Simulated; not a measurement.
# Ga2Si4Yb4, PBE: a self-consistent calculation at fixed positions

Program: an electronic-structure code (development build), plane waves with its own PAW datasets. The cell is a known structure type with other elements put in, then strained and with its atoms displaced. It was generated, and needn't be a real material.

## Input

Lengths are in Å, energies in eV and positions fractional. Keys for the starting density, mixing and convergence are left out.

```yaml
crystal:
  lattice:
    - [6.82735, -0.06907, -0.027999]
    - [-0.06907, 6.498135, 0.080416]
    - [-0.01749, 0.050234, 4.282421]
  atoms:
    - { symbol: Ga, position: [0.998884, 0.993509, 0.993144] }
    - { symbol: Ga, position: [0.490201, 0.470534, 0.055888] }
    - { symbol: Si, position: [0.370758, 0.894582, 0.02209] }
    - { symbol: Si, position: [0.129521, 0.400272, 0.006068] }
    - { symbol: Si, position: [0.632282, 0.125361, 0.001751] }
    - { symbol: Si, position: [0.877262, 0.601135, 0.003455] }
    - { symbol: Yb, position: [0.175038, 0.698601, 0.490376] }
    - { symbol: Yb, position: [0.336102, 0.171203, 0.547763] }
    - { symbol: Yb, position: [0.850413, 0.320934, 0.531438] }
    - { symbol: Yb, position: [0.683827, 0.832704, 0.510386] }
kpoints:
  mp_grid: { grid: [3, 3, 4], shift: [0.0, 0.0, 0.5] }
magnetization:
  spin_polarized: false
scf:
  occupations: { method: fermi_dirac }
  lower_state_search: "off"
hamiltonian:
  pseudopotentials: { kind: paw }
  xc: pbe
basis:
  ecutwfc: 420
```

## Result

- Free energy: -65293.8792 eV per cell, -6529.3879 eV per atom (its zero depends on the PAW datasets)
- Energy extrapolated to zero smearing: -65293.6868 eV per cell
- Valence electrons: 138
- k-points at the start of the run: 18
- Spin: not polarised

Electrons near each atom are the smooth valence density's integral over a sphere (radii in Å: Ga 1.40, Si 1.40, Yb 1.40). The spheres may overlap, only waves up to 11 Å⁻¹ are summed, and the values aren't ionic charges.

| Atom | Electrons |
|---|---|
| Ga 1 | 12.09 |
| Ga 2 | 12.09 |
| Si 3 | 3.58 |
| Si 4 | 3.65 |
| Si 5 | 3.62 |
| Si 6 | 3.63 |
| Yb 7 | 22.21 |
| Yb 8 | 22.23 |
| Yb 9 | 22.23 |
| Yb 10 | 22.14 |

Long-wave Fourier components of the smooth valence density, as its integral over the cell times exp(-iG·r), in electrons:

| h k l | d, Å | Re | Im |
|---|---|---|---|
| 1 0 0 | 6.826 | 2.91 | -1.29 |
| 0 1 0 | 6.496 | 4.68 | -1.24 |
| 1 -1 0 | 4.755 | -1.28 | -2.39 |
| 1 1 0 | 4.658 | 0.25 | 2.97 |
| 0 0 1 | 4.281 | -47.2 | 6.04 |
| 1 0 -1 | 3.640 | -1.02 | -2.81 |
| 0 1 1 | 3.615 | 4.20 | 2.59 |
| 1 0 1 | 3.614 | -2.50 | 1.88 |
| 0 1 -1 | 3.536 | -10.6 | -8.61 |
| 2 0 0 | 3.413 | -16.7 | 6.46 |
| 0 2 0 | 3.248 | -23.1 | 7.64 |
| 1 -1 -1 | 3.219 | 27.7 | -0.15 |
| 1 1 1 | 3.171 | 32.4 | -5.18 |
| 1 -1 1 | 3.146 | 32.1 | -3.40 |

This state isn't known to be the ground state.
